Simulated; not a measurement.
# MgB2, a composed functional: a self-consistent calculation at fixed positions

Program: an electronic-structure code (development build), plane waves with its own PAW datasets. The cell is strained, with displaced atoms. It was generated, and needn't be a real material.

## Input

Lengths are in Å, energies in eV and positions fractional. Keys for the starting density, mixing and convergence are left out.

```yaml
crystal:
  lattice:
    - [3.165306, -0.087829, 0.001231]
    - [-1.658715, 2.811782, 0.036692]
    - [0.001406, 0.049195, 3.490406]
  atoms:
    - { symbol: Mg, position: [0.972739, 0.013536, 0.992277] }
    - { symbol: B, position: [0.334581, 0.665362, 0.4937] }
    - { symbol: B, position: [0.664834, 0.34545, 0.500526] }
kpoints:
  mp_grid: { grid: [7, 6, 5], shift: [0.5, 0.5, 0.5] }
magnetization:
  spin_polarized: false
scf:
  occupations: { method: fermi_dirac }
  lower_state_search: "off"
hamiltonian:
  pseudopotentials: { kind: paw }
  xc: { exchange: { rpw86: 0.71, b88: 0.29 }, correlation: pbe }
basis:
  ecutwfc: 420
```

## Result

- Free energy: -2247.4999 eV per cell, -749.1666 eV per atom (its zero depends on the PAW datasets)
- Energy extrapolated to zero smearing: -2247.4884 eV per cell
- Valence electrons: 16
- k-points at the start of the run: 105
- Spin: not polarised

Electrons near each atom are the smooth valence density's integral over a sphere (radii in Å: Mg 1.40, B 1.15). The spheres may overlap, only waves up to 11 Å⁻¹ are summed, and the values aren't ionic charges.

| Atom | Electrons |
|---|---|
| Mg 1 | 9.23 |
| B 2 | 3.06 |
| B 3 | 3.05 |

Long-wave Fourier components of the smooth valence density, as its integral over the cell times exp(-iG·r), in electrons:

| h k l | d, Å | Re | Im |
|---|---|---|---|
| 0 0 1 | 3.489 | 4.02 | 0.31 |
| 1 -1 0 | 2.812 | 5.51 | 1.73 |
| 0 1 0 | 2.764 | 5.45 | -0.54 |
| 1 0 0 | 2.681 | 5.45 | 1.16 |
| 1 -1 -1 | 2.203 | 6.59 | 1.27 |
| 0 1 1 | 2.196 | 6.89 | -0.24 |
| 1 -1 1 | 2.176 | 6.43 | 1.85 |
| 1 0 1 | 2.142 | 6.48 | 1.32 |
| 0 1 -1 | 2.138 | 6.61 | -0.83 |
| 1 0 -1 | 2.111 | 6.54 | 0.72 |
| 0 0 2 | 1.745 | 5.77 | 0.52 |
| 1 -2 0 | 1.632 | 4.82 | 1.67 |
| 2 -1 0 | 1.581 | 4.42 | 2.00 |
| 1 1 0 | 1.555 | 4.79 | 0.41 |

This state isn't known to be the ground state.
